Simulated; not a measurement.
# Ni2Al3U, r2SCAN: a self-consistent calculation at fixed positions

Program: an electronic-structure code (development build), plane waves with its own PAW datasets. The cell matches entry 1523414 of the Crystallography Open Database, at 1.031 times its volume per atom.

## Input

Lengths are in Å, energies in eV and positions fractional. Keys for the starting density, mixing and convergence are left out.

```yaml
crystal:
  lattice:
    - [5.62233338, 0.0, 0.0]
    - [-2.81116669, 4.86908215, 0.0]
    - [0.0, 0.0, 4.56757758]
  atoms:
    - { symbol: Ni, position: [0.3333, 0.6667, 0.0] }
    - { symbol: Ni, position: [0.6666, 0.3333, 0.0] }
    - { symbol: Al, position: [0.5, 0.0, 0.5] }
    - { symbol: Al, position: [0.5, 0.5, 0.5] }
    - { symbol: Al, position: [0.0, 0.5, 0.5] }
    - { symbol: U, position: [0.0, 0.0, 0.0] }
kpoints:
  mp_grid: { grid: [4, 4, 4], shift: [0.0, 0.0, 0.5] }
magnetization:
  spin_polarized: true
scf:
  occupations: { method: gaussian, width: 0.1795 }
hamiltonian:
  pseudopotentials: { kind: paw }
  xc: r2scan
basis:
  ecutwfc: 500
```

## Result

- Free energy: -27411.4935 eV per cell, -4568.5822 eV per atom (its zero depends on the PAW datasets)
- Energy extrapolated to zero smearing: -27411.4495 eV per cell
- Valence electrons: 59
- k-points at the start of the run: 32 (the crystal's symmetry wasn't imposed)
- Spin: collinear
- Total spin moment of the cell: about 2.4 μB

Electrons near each atom are the smooth valence density's integral over a sphere (radii in Å: Ni 1.38, Al 1.40, U 1.40). The spheres may overlap, only waves up to 11 Å⁻¹ are summed, and the values aren't ionic charges. The spin moments are the program's own, from other spheres that don't overlap.

| Atom | Electrons | Spin moment, μB |
|---|---|---|
| Ni 1 | 17.33 | -0.27 |
| Ni 2 | 17.33 | -0.27 |
| Al 3 | 1.92 | -0.03 |
| Al 4 | 1.92 | -0.03 |
| Al 5 | 1.92 | -0.03 |
| U 6 | 10.68 | 2.64 |

Long-wave Fourier components of the smooth valence density, as the integral over the cell of the density times exp(-iG·r), in electrons:

| h k l | d, Å | Re | Im |
|---|---|---|---|
| 1 0 0 | 4.869 | -8.27 | -0.01 |
| 1 -1 0 | 4.869 | -8.27 | -0.01 |
| 0 1 0 | 4.869 | -8.26 | 0.00 |
| 0 0 1 | 4.568 | 36.3 | 0.00 |
| 1 0 1 | 3.331 | -7.22 | 0.00 |
| 1 0 -1 | 3.331 | -7.22 | 0.00 |
| 1 -1 1 | 3.331 | -7.22 | 0.00 |
| 1 -1 -1 | 3.331 | -7.22 | 0.00 |
| 0 1 1 | 3.331 | -7.21 | 0.00 |
| 0 1 -1 | 3.331 | -7.21 | 0.00 |
| 2 -1 0 | 2.811 | 30.9 | 0.02 |
| 1 1 0 | 2.811 | 30.9 | 0.01 |
| 1 -2 0 | 2.811 | 30.9 | 0.01 |
| 2 0 0 | 2.434 | -8.24 | -0.01 |

This state isn't known to be the ground state. An open f shell has many self-consistent states, and a run often ends in a higher one.
